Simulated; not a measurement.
# Ga4Cl4Te4, PBE: a self-consistent calculation at fixed positions

Program: an electronic-structure code (development build), plane waves with its own PAW datasets. The cell matches entry 7221395 of the Crystallography Open Database, at 1.013 times its volume per atom.

## Input

Lengths are in Å, energies in eV and positions fractional. Keys for the starting density, mixing and convergence are left out.

```yaml
crystal:
  lattice:
    - [5.876668, 0.0, 0.0]
    - [0.0, 14.526979, 0.0]
    - [0.0, 0.0, 4.099207]
  atoms:
    - { symbol: Ga, position: [0.0208, 0.3135, 0.0] }
    - { symbol: Ga, position: [0.9792, 0.6865, 0.0] }
    - { symbol: Ga, position: [0.5208, 0.1865, 0.5] }
    - { symbol: Ga, position: [0.4792, 0.8135, 0.5] }
    - { symbol: Cl, position: [0.2636, 0.428, 0.0] }
    - { symbol: Cl, position: [0.7364, 0.572, 0.0] }
    - { symbol: Cl, position: [0.7636, 0.072, 0.5] }
    - { symbol: Cl, position: [0.2364, 0.928, 0.5] }
    - { symbol: Te, position: [0.245, 0.1563, 0.0] }
    - { symbol: Te, position: [0.755, 0.8437, 0.0] }
    - { symbol: Te, position: [0.745, 0.3437, 0.5] }
    - { symbol: Te, position: [0.255, 0.6563, 0.5] }
kpoints:
  mp_grid: { grid: [3, 2, 5], shift: [0.0, 0.0, 0.0] }
magnetization:
  spin_polarized: false
scf:
  occupations: { method: fermi_dirac }
  lower_state_search: "off"
hamiltonian:
  pseudopotentials: { kind: paw }
  xc: pbe
basis:
  ecutwfc: 420
```

## Result

- Free energy: -47378.4165 eV per cell, -3948.2014 eV per atom (its zero depends on the PAW datasets)
- Energy extrapolated to zero smearing: -47378.4165 eV per cell
- Valence electrons: 144
- k-points at the start of the run: 12
- Spin: not polarised

Electrons near each atom are the smooth valence density's integral over a sphere (radii in Å: Ga 1.40, Cl 1.28, Te 1.40). The spheres may overlap, only waves up to 11 Å⁻¹ are summed, and the values aren't ionic charges.

| Atom | Electrons |
|---|---|
| Ga 1 | 12.13 |
| Ga 2 | 12.13 |
| Ga 3 | 12.13 |
| Ga 4 | 12.13 |
| Cl 5 | 6.23 |
| Cl 6 | 6.23 |
| Cl 7 | 6.23 |
| Cl 8 | 6.23 |
| Te 9 | 14.15 |
| Te 10 | 14.15 |
| Te 11 | 14.15 |
| Te 12 | 14.15 |

Long-wave Fourier components of the smooth valence density, as its integral over the cell times exp(-iG·r), in electrons:

| h k l | d, Å | Re | Im |
|---|---|---|---|
| 0 2 0 | 7.263 | -39.8 | 0.00 |
| 1 1 0 | 5.448 | -14.7 | 0.00 |
| 1 -1 0 | 5.448 | -14.7 | 0.00 |
| 1 2 0 | 4.569 | -25.1 | 0.00 |
| 1 -2 0 | 4.569 | 25.1 | 0.00 |
| 0 1 1 | 3.945 | -7.36 | 0.00 |
| 0 1 -1 | 3.945 | -7.36 | 0.00 |
| 1 3 0 | 3.737 | 35.8 | 0.00 |
| 1 -3 0 | 3.737 | 35.8 | 0.00 |
| 0 4 0 | 3.632 | -35.6 | 0.00 |
| 1 0 1 | 3.362 | 37.9 | 0.00 |
| 1 0 -1 | 3.362 | 37.9 | 0.00 |
| 1 1 1 | 3.276 | -45.0 | 0.00 |
| 1 1 -1 | 3.276 | -45.0 | 0.00 |

This state isn't known to be the ground state.
